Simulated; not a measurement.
# Nb3Mn3Ge3, PBE: a self-consistent calculation at fixed positions

Program: an electronic-structure code (development build), plane waves with its own PAW datasets. The cell matches entry 1008964 of the Crystallography Open Database, at 1.001 times its volume per atom.

## Input

Lengths are in Å, energies in eV and positions fractional. Keys for the starting density, mixing and convergence are left out.

```yaml
crystal:
  lattice:
    - [6.54254, 0.0, 0.0]
    - [-3.27127, 5.66601, 0.0]
    - [0.0, 0.0, 3.63241]
  atoms:
    - { symbol: Nb, position: [0.582, 0.0, 0.5] }
    - { symbol: Nb, position: [0.418, 0.418, 0.5] }
    - { symbol: Nb, position: [0.0, 0.582, 0.5] }
    - { symbol: Mn, position: [0.252, 0.0, 0.0] }
    - { symbol: Mn, position: [0.748, 0.748, 0.0] }
    - { symbol: Mn, position: [0.0, 0.252, 0.0] }
    - { symbol: Ge, position: [0.3333, 0.6667, 0.0] }
    - { symbol: Ge, position: [0.6667, 0.3333, 0.0] }
    - { symbol: Ge, position: [0.0, 0.0, 0.5] }
kpoints:
  mp_grid: { grid: [3, 3, 5], shift: [0.0, 0.0, 0.0] }
magnetization:
  spin_polarized: false
scf:
  occupations: { method: fermi_dirac }
  lower_state_search: "off"
hamiltonian:
  pseudopotentials: { kind: paw }
  xc: pbe
basis:
  ecutwfc: 420
```

## Result

- Free energy: -38241.0229 eV per cell, -4249.0025 eV per atom (its zero depends on the PAW datasets)
- Energy extrapolated to zero smearing: -38240.8686 eV per cell
- Valence electrons: 126
- k-points at the start of the run: 12
- Spin: not polarised

Electrons near each atom are the smooth valence density's integral over a sphere (radii in Å: Nb 1.40, Mn 1.40, Ge 1.40). The spheres may overlap, only waves up to 11 Å⁻¹ are summed, and the values aren't ionic charges.

| Atom | Electrons |
|---|---|
| Nb 1 | 11.33 |
| Nb 2 | 11.33 |
| Nb 3 | 11.33 |
| Mn 4 | 14.80 |
| Mn 5 | 14.80 |
| Mn 6 | 14.80 |
| Ge 7 | 13.60 |
| Ge 8 | 13.60 |
| Ge 9 | 13.59 |

Long-wave Fourier components of the smooth valence density, as its integral over the cell times exp(-iG·r), in electrons:

| h k l | d, Å | Re | Im |
|---|---|---|---|
| 0 1 0 | 5.666 | 5.22 | 0.00 |
| 1 0 0 | 5.666 | 5.22 | 0.00 |
| 1 -1 0 | 5.666 | 5.21 | 0.00 |
| 0 0 1 | 3.632 | 21.0 | 0.00 |
| 1 1 0 | 3.271 | 10.1 | -8.64 |
| 1 -2 0 | 3.271 | 10.1 | -8.64 |
| 2 -1 0 | 3.271 | 10.1 | 8.64 |
| 0 1 1 | 3.058 | -4.18 | 0.00 |
| 0 1 -1 | 3.058 | -4.18 | 0.00 |
| 1 0 1 | 3.058 | -4.18 | 0.00 |
| 1 0 -1 | 3.058 | -4.18 | 0.00 |
| 1 -1 1 | 3.058 | -4.19 | 0.00 |
| 1 -1 -1 | 3.058 | -4.19 | 0.00 |
| 0 2 0 | 2.833 | 2.73 | 0.00 |

This state isn't known to be the ground state.
